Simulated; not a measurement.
# Ga2Sb2F4Cl2, r2SCAN: a self-consistent calculation at fixed positions

Program: an electronic-structure code (development build), plane waves with its own PAW datasets. The cell is a known structure type with other elements put in, at an estimated volume. It was generated, and needn't be a real material.

## Input

Lengths are in Å, energies in eV and positions fractional. Keys for the starting density, mixing and convergence are left out.

```yaml
crystal:
  lattice:
    - [5.573822, 0.0, 0.0]
    - [2.786911, -6.090617, 0.0]
    - [0.0, 0.0, -5.419629]
  atoms:
    - { symbol: Ga, position: [0.3812, 0.2376, 0.75] }
    - { symbol: Ga, position: [0.6188, 0.7624, 0.25] }
    - { symbol: Sb, position: [0.0795, 0.841, 0.75] }
    - { symbol: Sb, position: [0.9205, 0.159, 0.25] }
    - { symbol: F, position: [0.2183, 0.0, 0.0] }
    - { symbol: F, position: [0.7817, 0.0, 0.5] }
    - { symbol: F, position: [0.7817, 0.0, 0.0] }
    - { symbol: F, position: [0.2183, 0.0, 0.5] }
    - { symbol: Cl, position: [0.7458, 0.5084, 0.75] }
    - { symbol: Cl, position: [0.2542, 0.4916, 0.25] }
kpoints:
  mp_grid: { grid: [4, 3, 4], shift: [0.5, 0.0, 0.0] }
magnetization:
  spin_polarized: false
scf:
  occupations: { method: fermi_dirac }
  lower_state_search: "off"
hamiltonian:
  pseudopotentials: { kind: paw }
  xc: r2scan
basis:
  ecutwfc: 500
```

## Result

- Free energy: -25982.4974 eV per cell, -2598.2497 eV per atom (its zero depends on the PAW datasets)
- Energy extrapolated to zero smearing: -25982.4133 eV per cell
- Valence electrons: 98
- k-points at the start of the run: 18
- Spin: not polarised

Electrons near each atom are the smooth valence density's integral over a sphere (radii in Å: Ga 1.40, Sb 1.40, F 0.96, Cl 1.28). The spheres may overlap, only waves up to 11 Å⁻¹ are summed, and the values aren't ionic charges.

| Atom | Electrons |
|---|---|
| Ga 1 | 11.55 |
| Ga 2 | 11.55 |
| Sb 3 | 13.19 |
| Sb 4 | 13.19 |
| F 5 | 6.80 |
| F 6 | 6.80 |
| F 7 | 6.80 |
| F 8 | 6.80 |
| Cl 9 | 6.16 |
| Cl 10 | 6.16 |

Long-wave Fourier components of the smooth valence density, as its integral over the cell times exp(-iG·r), in electrons:

| h k l | d, Å | Re | Im |
|---|---|---|---|
| 0 1 0 | 6.091 | 29.5 | 0.00 |
| 1 0 0 | 5.068 | 9.25 | 0.00 |
| 1 1 0 | 5.068 | 9.25 | 0.00 |
| 0 1 1 | 4.049 | 2.01 | 0.00 |
| 0 1 -1 | 4.049 | -2.01 | 0.00 |
| 1 0 1 | 3.702 | 14.4 | 0.00 |
| 1 0 -1 | 3.702 | -14.4 | 0.00 |
| 1 1 1 | 3.702 | -14.4 | 0.00 |
| 1 1 -1 | 3.702 | 14.4 | 0.00 |
| 1 2 0 | 3.282 | 18.0 | 0.00 |
| 1 -1 0 | 3.282 | 18.0 | 0.00 |
| 0 2 0 | 3.045 | 3.59 | 0.00 |
| 1 2 1 | 2.807 | -36.6 | 0.00 |
| 1 2 -1 | 2.807 | 36.6 | 0.00 |

This state isn't known to be the ground state.
